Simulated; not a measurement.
# S4Gd2, r2SCAN: a self-consistent calculation at fixed positions

Program: an electronic-structure code (development build), plane waves with its own PAW datasets. The cell is a known structure type with other elements put in, at an estimated volume. It was generated, and needn't be a real material.

## Input

Lengths are in Å, energies in eV and positions fractional. Keys for the starting density, mixing and convergence are left out.

```yaml
crystal:
  lattice:
    - [0.0, 4.03263, 4.03263]
    - [4.03263, 0.0, 4.03263]
    - [4.03263, 4.03263, 0.0]
  atoms:
    - { symbol: S, position: [0.625, 0.625, 0.625] }
    - { symbol: S, position: [0.125, 0.625, 0.625] }
    - { symbol: S, position: [0.625, 0.625, 0.125] }
    - { symbol: S, position: [0.625, 0.125, 0.625] }
    - { symbol: Gd, position: [0.0, 0.0, 0.0] }
    - { symbol: Gd, position: [0.25, 0.25, 0.25] }
kpoints:
  mp_grid: { grid: [4, 4, 4], shift: [0.0, 0.0, 0.0] }
magnetization:
  spin_polarized: false
scf:
  occupations: { method: fermi_dirac }
  lower_state_search: "off"
hamiltonian:
  pseudopotentials: { kind: paw }
  xc: r2scan
basis:
  ecutwfc: 500
```

## Result

- Free energy: -22301.7379 eV per cell, -3716.9563 eV per atom (its zero depends on the PAW datasets)
- Energy extrapolated to zero smearing: -22301.6087 eV per cell
- Valence electrons: 60
- k-points at the start of the run: 8
- Spin: not polarised

Electrons near each atom are the smooth valence density's integral over a sphere (radii in Å: S 1.32, Gd 1.40). The spheres may overlap, only waves up to 11 Å⁻¹ are summed, and the values aren't ionic charges.

| Atom | Electrons |
|---|---|
| S 1 | 5.15 |
| S 2 | 5.15 |
| S 3 | 5.15 |
| S 4 | 5.15 |
| Gd 5 | 15.76 |
| Gd 6 | 15.76 |

Long-wave Fourier components of the smooth valence density, as the integral over the cell of the density times exp(-iG·r), in electrons:

| h k l | d, Å | Re | Im |
|---|---|---|---|
| 0 0 1 | 4.657 | 7.71 | -7.71 |
| 0 1 0 | 4.657 | 7.71 | -7.71 |
| 1 0 0 | 4.657 | 7.71 | -7.71 |
| 1 1 1 | 4.657 | 7.71 | 7.71 |
| 0 1 -1 | 2.852 | 20.0 | 0.00 |
| 1 0 -1 | 2.852 | 20.0 | 0.00 |
| 1 1 2 | 2.852 | 20.0 | 0.00 |
| 1 2 1 | 2.852 | 20.0 | 0.00 |
| 1 -1 0 | 2.852 | 20.0 | 0.00 |
| 2 1 1 | 2.852 | 20.0 | 0.00 |
| 0 1 2 | 2.432 | 11.1 | 11.1 |
| 0 2 1 | 2.432 | 11.1 | 11.1 |
| 1 0 2 | 2.432 | 11.1 | 11.1 |
| 1 1 -1 | 2.432 | 11.1 | -11.1 |

A later search on this cell and these settings reached a state 164 meV per atom lower, so the state above isn't the ground state. Spin polarisation was switched off, and a magnetic state may lie much lower.
